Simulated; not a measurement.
# Si2I6, a composed functional: a self-consistent calculation at fixed positions

Program: an electronic-structure code (development build), plane waves with its own PAW datasets. The cell is a known structure type with other elements put in, then strained and with its atoms displaced. It was generated, and needn't be a real material.

## Input

Lengths are in Å, energies in eV and positions fractional. Keys for the starting density, mixing and convergence are left out.

```yaml
crystal:
  lattice:
    - [7.397886, 0.036786, 0.214237]
    - [-3.667085, 6.115707, -0.320149]
    - [0.225676, -0.259122, 7.439302]
  atoms:
    - { symbol: Si, position: [0.34231, 0.673816, 0.255431] }
    - { symbol: Si, position: [0.684923, 0.345043, 0.754916] }
    - { symbol: I, position: [0.044573, 0.362545, 0.237805] }
    - { symbol: I, position: [0.682284, 0.039699, 0.751709] }
    - { symbol: I, position: [0.633657, 0.672414, 0.260013] }
    - { symbol: I, position: [0.960051, 0.644492, 0.763576] }
    - { symbol: I, position: [0.314946, 0.963681, 0.256842] }
    - { symbol: I, position: [0.349397, 0.320468, 0.745625] }
kpoints:
  mp_grid: { grid: [3, 3, 3], shift: [0.5, 0.0, 0.5] }
magnetization:
  spin_polarized: false
scf:
  occupations: { method: fermi_dirac, width: 0.0587 }
  lower_state_search: "off"
hamiltonian:
  pseudopotentials: { kind: paw }
  xc: { exchange: r2scan, correlation: pbe }
basis:
  ecutwfc: 500
```

## Result

- Free energy: -46439.5398 eV per cell, -5804.9425 eV per atom (its zero depends on the PAW datasets)
- Energy extrapolated to zero smearing: -46439.4898 eV per cell
- Valence electrons: 110
- k-points at the start of the run: 14
- Spin: not polarised

Electrons near each atom are the smooth valence density's integral over a sphere (radii in Å: Si 1.40, I 1.40). The spheres may overlap, only waves up to 11 Å⁻¹ are summed, and the values aren't ionic charges.

| Atom | Electrons |
|---|---|
| Si 1 | 4.36 |
| Si 2 | 4.30 |
| I 3 | 15.28 |
| I 4 | 15.28 |
| I 5 | 15.28 |
| I 6 | 15.37 |
| I 7 | 15.27 |
| I 8 | 15.14 |

Long-wave Fourier components of the smooth valence density, as its integral over the cell times exp(-iG·r), in electrons:

| h k l | d, Å | Re | Im |
|---|---|---|---|
| 0 0 1 | 7.416 | 0.59 | 0.04 |
| 1 0 0 | 6.363 | -4.82 | -1.33 |
| 1 -1 0 | 6.289 | -4.18 | 0.54 |
| 0 1 0 | 6.123 | -6.20 | -0.08 |
| 1 -1 1 | 5.016 | 11.4 | 0.08 |
| 0 1 -1 | 4.892 | -15.2 | -1.32 |
| 1 0 1 | 4.866 | -11.9 | 1.78 |
| 1 0 -1 | 4.793 | 18.0 | -0.82 |
| 1 -1 -1 | 4.603 | -14.4 | 0.28 |
| 0 1 1 | 4.567 | 12.1 | 0.11 |
| 0 0 2 | 3.708 | -73.3 | 2.51 |
| 2 -1 0 | 3.694 | -29.9 | -2.24 |
| 1 1 0 | 3.593 | -29.4 | -0.48 |
| 1 -2 0 | 3.553 | -30.9 | -0.80 |

This state isn't known to be the ground state.
